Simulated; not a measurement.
# Cr2O6Si2, BLYP: a self-consistent calculation at fixed positions

Program: an electronic-structure code (development build), plane waves with its own PAW datasets. The cell is a known structure type with other elements put in, at an estimated volume. It was generated, and needn't be a real material.

## Input

Lengths are in Å, energies in eV and positions fractional. Keys for the starting density, mixing and convergence are left out.

```yaml
crystal:
  lattice:
    - [2.467944, 4.2746, 0.0]
    - [-2.467944, 4.2746, 0.0]
    - [0.0, -2.849733, 5.119734]
  atoms:
    - { symbol: Cr, position: [0.0, 0.0, 0.0] }
    - { symbol: Cr, position: [0.5, 0.5, 0.5] }
    - { symbol: O, position: [0.95, 0.25, 0.75] }
    - { symbol: O, position: [0.55, 0.95, 0.75] }
    - { symbol: O, position: [0.25, 0.55, 0.75] }
    - { symbol: O, position: [0.05, 0.75, 0.25] }
    - { symbol: O, position: [0.45, 0.05, 0.25] }
    - { symbol: O, position: [0.75, 0.45, 0.25] }
    - { symbol: Si, position: [0.25, 0.25, 0.75] }
    - { symbol: Si, position: [0.75, 0.75, 0.25] }
kpoints:
  mp_grid: { grid: [5, 5, 4], shift: [0.5, 0.5, 0.0] }
magnetization:
  spin_polarized: false
scf:
  occupations: { method: fermi_dirac }
  lower_state_search: "off"
hamiltonian:
  pseudopotentials: { kind: paw }
  xc: blyp
basis:
  ecutwfc: 420
```

## Result

- Free energy: -11463.9477 eV per cell, -1146.3948 eV per atom (its zero depends on the PAW datasets)
- Energy extrapolated to zero smearing: -11463.6572 eV per cell
- Valence electrons: 72
- k-points at the start of the run: 33
- Spin: not polarised

Electrons near each atom are the smooth valence density's integral over a sphere (radii in Å: Cr 1.40, O 0.95, Si 1.40). The spheres may overlap, only waves up to 11 Å⁻¹ are summed, and the values aren't ionic charges.

| Atom | Electrons |
|---|---|
| Cr 1 | 13.29 |
| Cr 2 | 13.29 |
| O 3 | 5.94 |
| O 4 | 5.94 |
| O 5 | 5.94 |
| O 6 | 5.94 |
| O 7 | 5.94 |
| O 8 | 5.94 |
| Si 9 | 8.32 |
| Si 10 | 8.32 |

Long-wave Fourier components of the smooth valence density, as its integral over the cell times exp(-iG·r), in electrons:

| h k l | d, Å | Re | Im |
|---|---|---|---|
| 0 1 -1 | 3.735 | 14.2 | 0.00 |
| 1 1 0 | 3.735 | 14.2 | 0.00 |
| 1 0 -1 | 3.735 | 14.2 | 0.00 |
| 0 1 1 | 2.857 | 23.3 | 0.00 |
| 1 0 1 | 2.857 | 23.3 | 0.00 |
| 1 1 -2 | 2.857 | 23.3 | 0.00 |
| 0 0 2 | 2.560 | -8.86 | 0.00 |
| 1 2 -1 | 2.468 | 5.89 | 0.00 |
| 1 -1 0 | 2.468 | 5.89 | 0.00 |
| 2 1 -1 | 2.468 | 5.89 | 0.00 |
| 1 2 0 | 2.223 | -17.5 | 0.00 |
| 1 2 -2 | 2.223 | 17.5 | 0.00 |
| 2 1 -2 | 2.223 | -17.5 | 0.00 |
| 1 -1 1 | 2.223 | -17.5 | 0.00 |

This state isn't known to be the ground state.
